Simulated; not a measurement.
# NaBr6YRb2, r2SCAN: a self-consistent calculation at fixed positions

Program: an electronic-structure code (development build), plane waves with its own PAW datasets. The cell is a known structure type with other elements put in, at an estimated volume. It was generated, and needn't be a real material.

## Input

Lengths are in Å, energies in eV and positions fractional. Keys for the starting density, mixing and convergence are left out.

```yaml
crystal:
  lattice:
    - [0.0, 5.590063, 5.590063]
    - [5.590063, 0.0, 5.590063]
    - [5.590063, 5.590063, 0.0]
  atoms:
    - { symbol: Na, position: [0.5, 0.5, 0.5] }
    - { symbol: Br, position: [0.7554, 0.2446, 0.2446] }
    - { symbol: Br, position: [0.2446, 0.7554, 0.2446] }
    - { symbol: Br, position: [0.2446, 0.7554, 0.7554] }
    - { symbol: Br, position: [0.7554, 0.2446, 0.7554] }
    - { symbol: Br, position: [0.2446, 0.2446, 0.7554] }
    - { symbol: Br, position: [0.7554, 0.7554, 0.2446] }
    - { symbol: "Y", position: [0.0, 0.0, 0.0] }
    - { symbol: Rb, position: [0.25, 0.25, 0.25] }
    - { symbol: Rb, position: [0.75, 0.75, 0.75] }
kpoints:
  mp_grid: { grid: [3, 3, 3], shift: [0.0, 0.0, 0.0] }
magnetization:
  spin_polarized: false
scf:
  occupations: { method: fermi_dirac }
  lower_state_search: "off"
hamiltonian:
  pseudopotentials: { kind: paw }
  xc: r2scan
basis:
  ecutwfc: 500
```

## Result

- Free energy: -28681.9457 eV per cell, -2868.1946 eV per atom (its zero depends on the PAW datasets)
- Energy extrapolated to zero smearing: -28681.9457 eV per cell
- Valence electrons: 80
- k-points at the start of the run: 4
- Spin: not polarised

Electrons near each atom are the smooth valence density's integral over a sphere (radii in Å: Na 1.40, Br 1.40, Y 1.40, Rb 1.40). The spheres may overlap, only waves up to 11 Å⁻¹ are summed, and the values aren't ionic charges.

| Atom | Electrons |
|---|---|
| Na 1 | 8.28 |
| Br 2 | 6.16 |
| Br 3 | 6.16 |
| Br 4 | 6.16 |
| Br 5 | 6.16 |
| Br 6 | 6.16 |
| Br 7 | 6.16 |
| Y 8 | 8.83 |
| Rb 9 | 7.42 |
| Rb 10 | 7.42 |

Long-wave Fourier components of the smooth valence density, as its integral over the cell times exp(-iG·r), in electrons:

| h k l | d, Å | Re | Im |
|---|---|---|---|
| 0 0 1 | 6.455 | 1.91 | 0.00 |
| 0 1 0 | 6.455 | 1.91 | 0.00 |
| 1 0 0 | 6.455 | 1.91 | 0.00 |
| 1 1 1 | 6.455 | 1.91 | 0.00 |
| 0 1 1 | 5.590 | 13.7 | 0.00 |
| 1 0 1 | 5.590 | 13.7 | 0.00 |
| 1 1 0 | 5.590 | 13.7 | 0.00 |
| 0 1 -1 | 3.953 | 16.3 | 0.00 |
| 1 0 -1 | 3.953 | 16.3 | 0.00 |
| 1 1 2 | 3.953 | 16.3 | 0.00 |
| 1 2 1 | 3.953 | 16.3 | 0.00 |
| 1 -1 0 | 3.953 | 16.3 | 0.00 |
| 2 1 1 | 3.953 | 16.3 | 0.00 |
| 0 1 2 | 3.371 | -1.33 | 0.00 |

This state isn't known to be the ground state.
